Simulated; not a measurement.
# OsF2K2Sb4, PBE: a self-consistent calculation at fixed positions

Program: an electronic-structure code (development build), plane waves with its own PAW datasets. The cell is a known structure type with other elements put in, at an estimated volume. It was generated, and needn't be a real material.

## Input

Lengths are in Å, energies in eV and positions fractional. Keys for the starting density, mixing and convergence are left out.

```yaml
crystal:
  lattice:
    - [-3.532443, 3.532443, 4.421871]
    - [3.532443, -3.532443, 4.421871]
    - [3.532443, 3.532443, -4.421871]
  atoms:
    - { symbol: Os, position: [0.0, 0.0, 0.0] }
    - { symbol: F, position: [0.212, 0.212, 0.0] }
    - { symbol: F, position: [0.788, 0.788, 0.0] }
    - { symbol: K, position: [0.75, 0.25, 0.5] }
    - { symbol: K, position: [0.25, 0.75, 0.5] }
    - { symbol: Sb, position: [0.23, 0.23, 0.46] }
    - { symbol: Sb, position: [0.23, 0.77, 0.0] }
    - { symbol: Sb, position: [0.77, 0.77, 0.54] }
    - { symbol: Sb, position: [0.77, 0.23, 0.0] }
kpoints:
  mp_grid: { grid: [3, 3, 4], shift: [0.0, 0.0, 0.5] }
magnetization:
  spin_polarized: false
scf:
  occupations: { method: cold, width: 0.1624 }
  lower_state_search: "off"
hamiltonian:
  pseudopotentials: { kind: paw }
  xc: pbe
basis:
  ecutwfc: 420
```

## Result

- Free energy: -42007.5986 eV per cell, -4667.5110 eV per atom (its zero depends on the PAW datasets)
- Energy extrapolated to zero smearing: -42007.5943 eV per cell
- Valence electrons: 108
- k-points at the start of the run: 12
- Spin: not polarised

Electrons near each atom are the smooth valence density's integral over a sphere (radii in Å: Os 1.40, F 0.96, K 1.40, Sb 1.40). The spheres may overlap, only waves up to 11 Å⁻¹ are summed, and the values aren't ionic charges.

| Atom | Electrons |
|---|---|
| Os 1 | 16.31 |
| F 2 | 6.78 |
| F 3 | 6.78 |
| K 4 | 7.92 |
| K 5 | 7.92 |
| Sb 6 | 13.33 |
| Sb 7 | 13.33 |
| Sb 8 | 13.33 |
| Sb 9 | 13.33 |

Long-wave Fourier components of the smooth valence density, as its integral over the cell times exp(-iG·r), in electrons:

| h k l | d, Å | Re | Im |
|---|---|---|---|
| 1 0 -1 | 5.520 | 22.6 | 0.00 |
| 0 1 0 | 5.520 | 22.6 | 0.00 |
| 0 1 -1 | 5.520 | 22.6 | 0.00 |
| 1 0 0 | 5.520 | 22.6 | 0.00 |
| 0 0 1 | 4.996 | 12.6 | 0.00 |
| 1 -1 0 | 4.996 | 12.6 | 0.00 |
| 1 1 -1 | 4.422 | 33.5 | 0.00 |
| 1 -1 1 | 3.532 | -5.07 | 0.00 |
| 1 -1 -1 | 3.532 | -5.07 | 0.00 |
| 0 2 -1 | 3.311 | 11.2 | 0.00 |
| 1 1 0 | 3.311 | 11.2 | 0.00 |
| 1 1 -2 | 3.311 | 11.2 | 0.00 |
| 2 0 -1 | 3.311 | 11.2 | 0.00 |
| 0 1 1 | 2.975 | 7.21 | 0.00 |

This state isn't known to be the ground state.
